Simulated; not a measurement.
# CoO3Ca2, PBE: a self-consistent calculation at fixed positions

Program: an electronic-structure code (development build), plane waves with its own PAW datasets. The cell is strained, with displaced atoms. It was generated, and needn't be a real material.

## Input

Lengths are in Å, energies in eV and positions fractional. Keys for the starting density, mixing and convergence are left out.

```yaml
crystal:
  lattice:
    - [2.429209, 2.272917, -0.123989]
    - [2.563571, -2.415407, -0.051326]
    - [1.975147, 0.125861, -10.889368]
  atoms:
    - { symbol: Co, position: [0.679877, 0.696442, 0.479477] }
    - { symbol: O, position: [0.178423, 0.2099, 0.488619] }
    - { symbol: O, position: [0.866091, 0.823822, 0.328309] }
    - { symbol: Ca, position: [0.342805, 0.293434, 0.272572] }
    - { symbol: Ca, position: [0.152009, 0.153236, 0.726301] }
    - { symbol: O, position: [0.715163, 0.75204, 0.647268] }
kpoints:
  mp_grid: { grid: [6, 5, 2], shift: [0.5, 0.5, 0.5] }
magnetization:
  spin_polarized: false
scf:
  occupations: { method: fermi_dirac }
  lower_state_search: "off"
hamiltonian:
  pseudopotentials: { kind: paw }
  xc: pbe
basis:
  ecutwfc: 420
```

## Result

- Free energy: -10463.0464 eV per cell, -1743.8411 eV per atom (its zero depends on the PAW datasets)
- Energy extrapolated to zero smearing: -10462.9325 eV per cell
- Valence electrons: 55
- k-points at the start of the run: 30
- Spin: not polarised

Electrons near each atom are the smooth valence density's integral over a sphere (radii in Å: Co 1.39, O 0.95, Ca 1.40). The spheres may overlap, only waves up to 11 Å⁻¹ are summed, and the values aren't ionic charges.

| Atom | Electrons |
|---|---|
| Co 1 | 17.06 |
| O 2 | 5.45 |
| O 3 | 5.74 |
| Ca 4 | 8.55 |
| Ca 5 | 8.41 |
| O 6 | 5.58 |

Long-wave Fourier components of the smooth valence density, as its integral over the cell times exp(-iG·r), in electrons:

| h k l | d, Å | Re | Im |
|---|---|---|---|
| 0 0 1 | 10.809 | -31.4 | -3.03 |
| 0 0 2 | 5.404 | 0.44 | 3.81 |
| 0 0 3 | 3.603 | -1.90 | -3.81 |
| 0 1 0 | 3.487 | 0.96 | 6.02 |
| 0 1 1 | 3.449 | 2.07 | -7.33 |
| 1 0 1 | 3.292 | 2.99 | -6.78 |
| 1 0 0 | 3.275 | -1.20 | 5.76 |
| 0 1 -1 | 3.201 | 1.43 | -14.3 |
| 0 1 2 | 3.117 | -6.99 | 12.7 |
| 1 0 2 | 3.036 | -5.64 | 13.3 |
| 1 0 -1 | 2.998 | 1.99 | -13.3 |
| 0 1 -2 | 2.773 | -4.19 | 13.2 |
| 0 0 4 | 2.702 | 17.8 | 5.53 |
| 0 1 3 | 2.682 | 7.47 | -5.07 |

This state isn't known to be the ground state.
